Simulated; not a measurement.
# I2Cs2O2, LDA: a self-consistent calculation at fixed positions

Program: an electronic-structure code (development build), plane waves with its own PAW datasets. The cell is a known structure type with other elements put in, at an estimated volume. It was generated, and needn't be a real material.

## Input

Lengths are in Å, energies in eV and positions fractional. Keys for the starting density, mixing and convergence are left out.

```yaml
crystal:
  lattice:
    - [4.378253, 0.0, 0.0]
    - [0.0, 4.378253, 0.0]
    - [0.0, 0.0, 10.046731]
  atoms:
    - { symbol: I, position: [0.25, 0.25, 0.649] }
    - { symbol: I, position: [0.75, 0.75, 0.351] }
    - { symbol: Cs, position: [0.25, 0.25, 0.206] }
    - { symbol: Cs, position: [0.75, 0.75, 0.794] }
    - { symbol: O, position: [0.75, 0.25, 0.0] }
    - { symbol: O, position: [0.25, 0.75, 0.0] }
kpoints:
  mp_grid: { grid: [4, 4, 2], shift: [0.0, 0.0, 0.0] }
magnetization:
  spin_polarized: false
scf:
  occupations: { method: fermi_dirac }
  lower_state_search: "off"
hamiltonian:
  pseudopotentials: { kind: paw }
  xc: lda
basis:
  ecutwfc: 420
```

## Result

- Free energy: -26826.1591 eV per cell, -4471.0265 eV per atom (its zero depends on the PAW datasets)
- Energy extrapolated to zero smearing: -26825.9217 eV per cell
- Valence electrons: 64
- k-points at the start of the run: 12
- Spin: not polarised

Electrons near each atom are the smooth valence density's integral over a sphere (radii in Å: I 1.40, Cs 1.40, O 0.95). The spheres may overlap, only waves up to 11 Å⁻¹ are summed, and the values aren't ionic charges.

| Atom | Electrons |
|---|---|
| I 1 | 15.03 |
| I 2 | 15.03 |
| Cs 3 | 6.69 |
| Cs 4 | 6.69 |
| O 5 | 5.18 |
| O 6 | 5.18 |

Long-wave Fourier components of the smooth valence density, as its integral over the cell times exp(-iG·r), in electrons:

| h k l | d, Å | Re | Im |
|---|---|---|---|
| 0 0 1 | 10.047 | -2.91 | 0.00 |
| 0 0 2 | 5.023 | -7.23 | 0.00 |
| 0 1 1 | 4.014 | 11.0 | 0.00 |
| 0 1 -1 | 4.014 | -11.0 | 0.00 |
| 1 0 1 | 4.014 | 11.0 | 0.00 |
| 1 0 -1 | 4.014 | -11.0 | 0.00 |
| 0 0 3 | 3.349 | 24.8 | 0.00 |
| 0 1 2 | 3.301 | -24.5 | 0.00 |
| 0 1 -2 | 3.301 | 24.5 | 0.00 |
| 1 0 2 | 3.301 | -24.5 | 0.00 |
| 1 0 -2 | 3.301 | 24.5 | 0.00 |
| 1 1 0 | 3.096 | -18.2 | 0.00 |
| 1 -1 0 | 3.096 | 18.2 | 0.00 |
| 1 1 1 | 2.959 | 18.8 | 0.00 |

This state isn't known to be the ground state.
